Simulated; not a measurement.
# Na2As4In2K4, r2SCAN: a self-consistent calculation at fixed positions

Program: an electronic-structure code (development build), plane waves with its own PAW datasets. The cell is strained, with displaced atoms. It was generated, and needn't be a real material.

## Input

Lengths are in Å, energies in eV and positions fractional. Keys for the starting density, mixing and convergence are left out.

```yaml
crystal:
  lattice:
    - [-0.065647, -0.055363, 6.963494]
    - [6.922097, -0.01427, -0.065531]
    - [3.477761, 7.857379, -3.576903]
  atoms:
    - { symbol: Na, position: [0.263442, 0.990646, 0.014564] }
    - { symbol: Na, position: [0.773781, 0.973676, 0.042412] }
    - { symbol: As, position: [0.618129, 0.650584, 0.184687] }
    - { symbol: As, position: [0.44237, 0.378042, 0.835978] }
    - { symbol: As, position: [0.914264, 0.836295, 0.791344] }
    - { symbol: As, position: [0.095412, 0.207522, 0.185276] }
    - { symbol: In, position: [0.767499, 0.501189, 0.022676] }
    - { symbol: In, position: [0.270213, 0.452432, 0.032691] }
    - { symbol: K, position: [0.816404, 0.443113, 0.62062] }
    - { symbol: K, position: [0.157657, 0.609591, 0.318464] }
    - { symbol: K, position: [0.674217, 0.042666, 0.341645] }
    - { symbol: K, position: [0.300989, 0.953837, 0.637201] }
kpoints:
  mp_grid: { grid: [3, 3, 3], shift: [0.0, 0.5, 0.0] }
magnetization:
  spin_polarized: false
scf:
  occupations: { method: fermi_dirac, width: 0.1 }
  lower_state_search: "off"
hamiltonian:
  pseudopotentials: { kind: paw }
  xc: r2scan
basis:
  ecutwfc: 500
```

## Result

- Free energy: -39835.3995 eV per cell, -3319.6166 eV per atom (its zero depends on the PAW datasets)
- Energy extrapolated to zero smearing: -39835.3989 eV per cell
- Valence electrons: 140
- k-points at the start of the run: 14
- Spin: not polarised

Electrons near each atom are the smooth valence density's integral over a sphere (radii in Å: Na 1.40, As 1.40, In 1.40, K 1.40). The spheres may overlap, only waves up to 11 Å⁻¹ are summed, and the values aren't ionic charges.

| Atom | Electrons |
|---|---|
| Na 1 | 8.30 |
| Na 2 | 8.37 |
| As 3 | 14.10 |
| As 4 | 14.03 |
| As 5 | 13.90 |
| As 6 | 14.22 |
| In 7 | 11.50 |
| In 8 | 11.47 |
| K 9 | 7.81 |
| K 10 | 7.83 |
| K 11 | 7.83 |
| K 12 | 7.81 |

Long-wave Fourier components of the smooth valence density, as the integral over the cell of the density times exp(-iG·r), in electrons:

| h k l | d, Å | Re | Im |
|---|---|---|---|
| 0 0 1 | 7.836 | 43.3 | -9.44 |
| 1 0 -1 | 6.400 | -3.42 | -0.21 |
| 0 1 0 | 6.341 | -11.3 | 1.14 |
| 1 0 0 | 6.325 | 1.87 | 3.89 |
| 0 1 1 | 6.321 | -14.4 | -1.20 |
| 1 -1 -1 | 4.955 | -2.12 | -0.49 |
| 1 1 0 | 4.862 | -4.78 | -0.71 |
| 1 0 -2 | 4.211 | -6.67 | 4.07 |
| 1 -1 -2 | 4.204 | -21.9 | -1.79 |
| 0 1 -1 | 4.178 | -6.51 | -6.37 |
| 1 -1 0 | 4.173 | 28.9 | -4.50 |
| 0 1 2 | 4.161 | -4.05 | -5.85 |
| 1 1 -1 | 4.158 | 19.3 | -8.34 |
| 1 0 1 | 4.147 | -2.80 | -2.66 |

This state isn't known to be the ground state.
